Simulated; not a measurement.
# Pd2CB2Gd, a composed functional: a self-consistent calculation at fixed positions

Program: an electronic-structure code (development build), plane waves with its own PAW datasets. The cell is a known structure type with other elements put in, then strained and with its atoms displaced. It was generated, and needn't be a real material.

## Input

Lengths are in Å, energies in eV and positions fractional. Keys for the starting density, mixing and convergence are left out.

```yaml
crystal:
  lattice:
    - [0.0135, 3.85254, 0.049879]
    - [3.925911, 0.0135, -0.018814]
    - [1.995018, 1.865912, -5.225383]
  atoms:
    - { symbol: Pd, position: [0.756459, 0.241779, 0.497274], spin: 1.0 }
    - { symbol: Pd, position: [0.261138, 0.746437, 0.497952], spin: 1.0 }
    - { symbol: C, position: [0.990746, 0.002497, 0.998328], spin: 0.0 }
    - { symbol: B, position: [0.143517, 0.148212, 0.716748], spin: 0.0 }
    - { symbol: B, position: [0.839854, 0.863171, 0.287488], spin: 0.0 }
    - { symbol: Gd, position: [0.515036, 0.500238, 0.991179], spin: 7.0 }
kpoints:
  mp_grid: { grid: [3, 3, 2], shift: [0, 0, 0] }
magnetization:
  spin_polarized: true
scf:
  occupations: { method: fermi_dirac }
hamiltonian:
  pseudopotentials: { kind: paw }
  xc:
    exchange: pbe
    correlation: pbe
    exx: { coeff: 0.239, omega: 0.235 }
basis:
  ecutwfc: 420
```

## Result

The hybrid ran on the mesh above. Its free energy and density were then corrected to a 5×5×4 mesh, by adding the change that a PBE run showed between the two meshes.

- Free energy: -23851.2957 eV per cell, -3975.2160 eV per atom (its zero depends on the PAW datasets)
- Valence electrons: 64
- k-points at the start of the run: 10
- Spin: collinear
- Total spin moment of the cell: about 7.3 μB

Electrons near each atom are the smooth valence density's integral over a sphere (radii in Å: Pd 1.40, C 1.06, B 1.15, Gd 1.40). The spheres may overlap, only waves up to 11 Å⁻¹ are summed, and the values aren't ionic charges. The spin moments are the program's own, from other spheres that don't overlap.

| Atom | Electrons | Spin moment, μB |
|---|---|---|
| Pd 1 | 17.65 | 0.08 |
| Pd 2 | 17.66 | 0.08 |
| C 3 | 4.16 | -0.03 |
| B 4 | 3.25 | 0.01 |
| B 5 | 3.22 | 0.01 |
| Gd 6 | 15.59 | 7.04 |

Long-wave Fourier components of the smooth valence density, as its integral over the cell times exp(-iG·r), in electrons:

| h k l | d, Å | Re | Im |
|---|---|---|---|
| 0 0 1 | 5.239 | -14.1 | 0.39 |
| 0 1 1 | 3.688 | -7.44 | -0.80 |
| 0 1 0 | 3.664 | -6.57 | -0.10 |
| 1 0 0 | 3.646 | -7.48 | 1.44 |
| 1 0 1 | 3.585 | -6.30 | 0.74 |
| 1 1 1 | 2.759 | -7.54 | -0.20 |
| 1 -1 0 | 2.740 | -7.50 | 1.50 |
| 0 1 2 | 2.622 | -8.45 | -0.83 |
| 1 0 -1 | 2.621 | -8.59 | 1.31 |
| 0 0 2 | 2.620 | 29.9 | 1.73 |
| 0 1 -1 | 2.597 | -9.04 | 0.49 |
| 1 0 2 | 2.555 | -8.96 | -0.01 |
| 1 -1 -1 | 2.453 | 29.0 | -3.28 |
| 1 1 0 | 2.453 | 29.1 | -1.10 |

This state isn't known to be the ground state.
